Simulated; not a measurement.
# NBa2HHf2Ge2S8, PBE: a self-consistent calculation at fixed positions

Program: an electronic-structure code (development build), plane waves with its own PAW datasets. The cell is a stack of two films. It was generated, and needn't be a real material.

## Input

Lengths are in Å, energies in eV and positions fractional. Keys for the starting density, mixing and convergence are left out.

```yaml
crystal:
  lattice:
    - [8.871676, -0.065558, -0.055706]
    - [-0.027518, 3.838131, 0.083919]
    - [-0.066513, 0.238719, 9.966975]
  atoms:
    - { symbol: "N", position: [0.859007, 0.360723, 0.128801] }
    - { symbol: Ba, position: [0.646648, 0.88228, 0.125923] }
    - { symbol: Ba, position: [0.131194, 0.877962, 0.13816] }
    - { symbol: H, position: [0.380789, 0.346798, 0.132023] }
    - { symbol: Hf, position: [0.482911, 0.913662, 0.691498] }
    - { symbol: Hf, position: [0.970468, 0.413327, 0.411696] }
    - { symbol: Ge, position: [0.195368, 0.406418, 0.591773] }
    - { symbol: Ge, position: [0.66507, 0.884336, 0.519375] }
    - { symbol: S, position: [0.446434, 0.461657, 0.871015] }
    - { symbol: S, position: [0.9521, 0.356789, 0.915252] }
    - { symbol: S, position: [0.680636, 0.396849, 0.747737] }
    - { symbol: S, position: [0.170485, 0.894048, 0.352592] }
    - { symbol: S, position: [0.408053, 0.407937, 0.513153] }
    - { symbol: S, position: [0.901979, 0.909425, 0.579808] }
    - { symbol: S, position: [0.692123, 0.441954, 0.372761] }
    - { symbol: S, position: [0.200301, 0.949989, 0.711314] }
kpoints:
  mp_grid: { grid: [2, 5, 2], shift: [0.0, 0.0, 0.5] }
magnetization:
  spin_polarized: false
scf:
  occupations: { method: fermi_dirac }
  lower_state_search: "off"
hamiltonian:
  pseudopotentials: { kind: paw }
  xc: pbe
basis:
  ecutwfc: 420
```

## Result

- Free energy: -59551.6433 eV per cell, -3721.9777 eV per atom (its zero depends on the PAW datasets)
- Energy extrapolated to zero smearing: -59551.5539 eV per cell
- Valence electrons: 154
- k-points at the start of the run: 10
- Spin: not polarised

Electrons near each atom are the smooth valence density's integral over a sphere (radii in Å: N 1.02, Ba 1.40, H 0.66, Hf 1.40, Ge 1.40, S 1.32). The spheres may overlap, only waves up to 11 Å⁻¹ are summed, and the values aren't ionic charges.

| Atom | Electrons |
|---|---|
| N 1 | 4.45 |
| Ba 2 | 7.39 |
| Ba 3 | 7.77 |
| H 4 | 0.58 |
| Hf 5 | 24.21 |
| Hf 6 | 23.95 |
| Ge 7 | 13.63 |
| Ge 8 | 13.32 |
| S 9 | 5.28 |
| S 10 | 4.97 |
| S 11 | 5.24 |
| S 12 | 5.76 |
| S 13 | 5.62 |
| S 14 | 5.49 |
| S 15 | 5.51 |
| S 16 | 5.60 |

Long-wave Fourier components of the smooth valence density, as its integral over the cell times exp(-iG·r), in electrons:

| h k l | d, Å | Re | Im |
|---|---|---|---|
| 0 0 1 | 9.959 | -48.9 | 14.2 |
| 1 0 0 | 8.870 | 0.55 | 4.36 |
| 1 0 -1 | 6.665 | -16.8 | 35.3 |
| 1 0 1 | 6.583 | 5.47 | -35.3 |
| 0 0 2 | 4.979 | 7.47 | -16.7 |
| 2 0 0 | 4.435 | 21.5 | -10.6 |
| 1 0 -2 | 4.365 | 30.0 | -15.8 |
| 1 0 2 | 4.319 | 11.1 | 34.6 |
| 2 0 -1 | 4.071 | -3.02 | -2.71 |
| 2 0 1 | 4.033 | -9.80 | 13.3 |
| 0 1 0 | 3.835 | -2.31 | 0.45 |
| 0 1 1 | 3.635 | -0.95 | 17.3 |
| 1 -1 0 | 3.538 | -27.2 | 23.8 |
| 0 1 -1 | 3.525 | 13.5 | -14.5 |

This state isn't known to be the ground state.
